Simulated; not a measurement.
# ClLuO4Bi2, a composed functional: a self-consistent calculation at fixed positions

Program: an electronic-structure code (development build), plane waves with its own PAW datasets. The cell is a known structure type with other elements put in, at an estimated volume, with no exact symmetry. It was generated, and needn't be a real material.

## Input

Lengths are in Å, energies in eV and positions fractional. Keys for the starting density, mixing and convergence are left out.

```yaml
crystal:
  lattice:
    - [3.78710441, -0.0065688, 0.06281948]
    - [-0.0065688, 3.73476678, 0.03820791]
    - [0.14551372, 0.08850483, 8.76475105]
  atoms:
    - { symbol: Cl, position: [0.002226, 0.02622, 0.508493] }
    - { symbol: Lu, position: [0.994021, 0.013882, 0.003557] }
    - { symbol: O, position: [0.525378, 0.005057, 0.846781] }
    - { symbol: O, position: [0.993599, 0.510665, 0.83366] }
    - { symbol: O, position: [0.50877, 0.008787, 0.153373] }
    - { symbol: O, position: [0.004322, 0.508204, 0.155734] }
    - { symbol: Bi, position: [0.512466, 0.519238, 0.722758] }
    - { symbol: Bi, position: [0.483218, 0.500275, 0.28125] }
kpoints:
  mp_grid: { grid: [5, 5, 2], shift: [0.5, 0.5, 0.5] }
magnetization:
  spin_polarized: false
scf:
  occupations: { method: fermi_dirac, width: 0.0199 }
  lower_state_search: "off"
hamiltonian:
  pseudopotentials: { kind: paw }
  xc: { exchange: { b88: 0.64, pbe: 0.36 }, correlation: pbesol }
basis:
  ecutwfc: 420
```

## Result

- Free energy: -43020.2448 eV per cell, -5377.5306 eV per atom (its zero depends on the PAW datasets)
- Energy extrapolated to zero smearing: -43020.2448 eV per cell
- Valence electrons: 86
- k-points at the start of the run: 25
- Spin: not polarised

Electrons near each atom are the smooth valence density's integral over a sphere (radii in Å: Cl 1.28, Lu 1.40, O 0.95, Bi 1.40). The spheres may overlap, only waves up to 11 Å⁻¹ are summed, and the values aren't ionic charges.

| Atom | Electrons |
|---|---|
| Cl 1 | 6.22 |
| Lu 2 | 23.03 |
| O 3 | 5.77 |
| O 4 | 5.78 |
| O 5 | 5.77 |
| O 6 | 5.76 |
| Bi 7 | 12.95 |
| Bi 8 | 12.85 |

Long-wave Fourier components of the smooth valence density, as its integral over the cell times exp(-iG·r), in electrons:

| h k l | d, Å | Re | Im |
|---|---|---|---|
| 0 0 1 | 8.760 | 24.9 | 0.12 |
| 0 0 2 | 4.380 | -2.64 | -1.28 |
| 1 0 0 | 3.785 | 4.88 | 1.56 |
| 0 1 0 | 3.734 | 4.71 | -1.10 |
| 1 0 1 | 3.518 | 15.2 | 1.42 |
| 0 1 1 | 3.461 | 16.9 | -1.41 |
| 1 0 -1 | 3.434 | 19.6 | 1.48 |
| 0 1 -1 | 3.410 | 19.2 | -0.70 |
| 0 0 3 | 2.920 | 4.14 | -1.77 |
| 1 0 2 | 2.912 | 33.4 | -1.27 |
| 0 1 2 | 2.871 | 34.7 | -4.13 |
| 1 0 -2 | 2.818 | 32.8 | 1.98 |
| 0 1 -2 | 2.813 | 34.0 | -1.75 |
| 1 -1 0 | 2.664 | 15.8 | 3.45 |

This state isn't known to be the ground state.
